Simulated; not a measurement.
# Au3Ta, PBE with spin-orbit coupling: a self-consistent calculation at fixed positions

Program: an electronic-structure code (development build), plane waves with its own PAW datasets. The cell is a known structure type with other elements put in, then strained and with its atoms displaced. It was generated, and needn't be a real material.

## Input

Lengths are in Å, energies in eV and positions fractional. Keys for the starting density, mixing and convergence are left out.

```yaml
crystal:
  lattice:
    - [4.13466, 0.024449, 0.075627]
    - [0.024449, 4.408963, 0.00488]
    - [0.075627, 0.00488, 4.348087]
  atoms:
    - { symbol: Au, position: [0.058458, 0.457239, 0.545376] }
    - { symbol: Au, position: [0.540862, 0.98132, 0.508893] }
    - { symbol: Au, position: [0.46675, 0.480398, 0.969428] }
    - { symbol: Ta, position: [0.93057, 0.033546, 0.974353] }
kpoints:
  mp_grid: { grid: [4, 4, 4], shift: [0.0, 0.5, 0.5] }
magnetization:
  noncollinear: true
  spin_orbit: true
scf:
  occupations: { method: fermi_dirac }
hamiltonian:
  pseudopotentials: { kind: paw_fr }
  xc: pbe
basis:
  ecutwfc: 420
```

## Result

- Free energy: -49513.6062 eV per cell, -12378.4015 eV per atom (its zero depends on the PAW datasets)
- Energy extrapolated to zero smearing: -49513.5383 eV per cell
- Valence electrons: 70
- k-points at the start of the run: 32
- Spin: spinor wavefunctions, with every site's spin moment under 0.01 μB

Electrons near each atom are the smooth valence density's integral over a sphere (radii in Å: Au 1.40, Ta 1.40). The spheres may overlap, only waves up to 11 Å⁻¹ are summed, and the values aren't ionic charges.

| Atom | Electrons |
|---|---|
| Au 1 | 17.90 |
| Au 2 | 17.87 |
| Au 3 | 17.91 |
| Ta 4 | 10.90 |

Long-wave Fourier components of the smooth valence density, as its integral over the cell times exp(-iG·r), in electrons:

| h k l | d, Å | Re | Im |
|---|---|---|---|
| 0 1 0 | 4.409 | -5.57 | -6.02 |
| 0 0 1 | 4.346 | -5.67 | 9.33 |
| 1 0 0 | 4.133 | -6.87 | -0.78 |
| 0 1 1 | 3.098 | -4.72 | -5.00 |
| 0 1 -1 | 3.092 | -7.39 | 2.59 |
| 1 0 1 | 3.050 | -3.65 | 2.65 |
| 1 1 0 | 3.032 | -5.92 | 8.12 |
| 1 -1 0 | 2.998 | -3.50 | 16.2 |
| 1 0 -1 | 2.943 | -5.67 | 0.07 |
| 1 1 1 | 2.519 | 31.7 | 1.26 |
| 1 -1 1 | 2.497 | 27.2 | -5.44 |
| 1 1 -1 | 2.455 | 32.9 | 2.61 |
| 1 -1 -1 | 2.440 | 31.2 | -4.85 |
| 0 2 0 | 2.204 | 26.6 | 6.38 |

This state isn't known to be the ground state.
